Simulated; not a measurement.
# Rb2MoNaF6, PBE: a self-consistent calculation at fixed positions

Program: an electronic-structure code (development build), plane waves with its own PAW datasets. The cell is strained, with displaced atoms. It was generated, and needn't be a real material.

## Input

Lengths are in Å, energies in eV and positions fractional. Keys for the starting density, mixing and convergence are left out.

```yaml
crystal:
  lattice:
    - [0.016332, 4.437194, 4.472754]
    - [4.380995, 0.006803, 4.482283]
    - [4.352071, 4.417799, 0.035728]
  atoms:
    - { symbol: Rb, position: [0.286867, 0.21247, 0.245446] }
    - { symbol: Rb, position: [0.750826, 0.738244, 0.753262] }
    - { symbol: Mo, position: [0.032875, 0.039361, 0.961573] }
    - { symbol: Na, position: [0.489908, 0.464958, 0.506952] }
    - { symbol: F, position: [0.780708, 0.230891, 0.23334] }
    - { symbol: F, position: [0.198875, 0.780245, 0.242803] }
    - { symbol: F, position: [0.212729, 0.766362, 0.790542] }
    - { symbol: F, position: [0.793045, 0.224173, 0.783469] }
    - { symbol: F, position: [0.235814, 0.23884, 0.773009] }
    - { symbol: F, position: [0.752239, 0.756508, 0.26685] }
kpoints:
  mp_grid: { grid: [4, 4, 4], shift: [0.0, 0.5, 0.5] }
magnetization:
  spin_polarized: false
scf:
  occupations: { method: fermi_dirac }
  lower_state_search: "off"
hamiltonian:
  pseudopotentials: { kind: paw }
  xc: pbe
basis:
  ecutwfc: 420
```

## Result

- Free energy: -17833.7912 eV per cell, -1783.3791 eV per atom (its zero depends on the PAW datasets)
- Energy extrapolated to zero smearing: -17833.5923 eV per cell
- Valence electrons: 83
- k-points at the start of the run: 32
- Spin: not polarised

Electrons near each atom are the smooth valence density's integral over a sphere (radii in Å: Rb 1.40, Mo 1.40, Na 1.40, F 0.96). The spheres may overlap, only waves up to 11 Å⁻¹ are summed, and the values aren't ionic charges.

| Atom | Electrons |
|---|---|
| Rb 1 | 7.45 |
| Rb 2 | 7.45 |
| Mo 3 | 13.51 |
| Na 4 | 8.35 |
| F 5 | 6.73 |
| F 6 | 6.72 |
| F 7 | 6.72 |
| F 8 | 6.78 |
| F 9 | 6.83 |
| F 10 | 6.66 |

Long-wave Fourier components of the smooth valence density, as its integral over the cell times exp(-iG·r), in electrons:

| h k l | d, Å | Re | Im |
|---|---|---|---|
| 1 1 1 | 5.119 | 8.61 | -4.39 |
| 0 1 0 | 5.109 | 8.51 | -4.00 |
| 1 0 0 | 5.093 | 8.72 | -2.25 |
| 0 0 1 | 5.064 | 7.34 | 2.38 |
| 1 1 0 | 4.459 | 17.1 | -3.03 |
| 1 0 1 | 4.424 | 19.7 | 0.71 |
| 0 1 1 | 4.358 | 18.8 | -2.43 |
| 2 1 1 | 3.150 | 12.9 | -1.41 |
| 1 2 1 | 3.133 | 10.8 | 1.23 |
| 0 1 -1 | 3.131 | 11.6 | -2.10 |
| 1 -1 0 | 3.109 | 13.4 | -3.31 |
| 1 0 -1 | 3.101 | 11.9 | -5.42 |
| 1 1 2 | 3.100 | 13.1 | 2.64 |
| 2 2 1 | 2.693 | 1.09 | -7.77 |

This state isn't known to be the ground state.
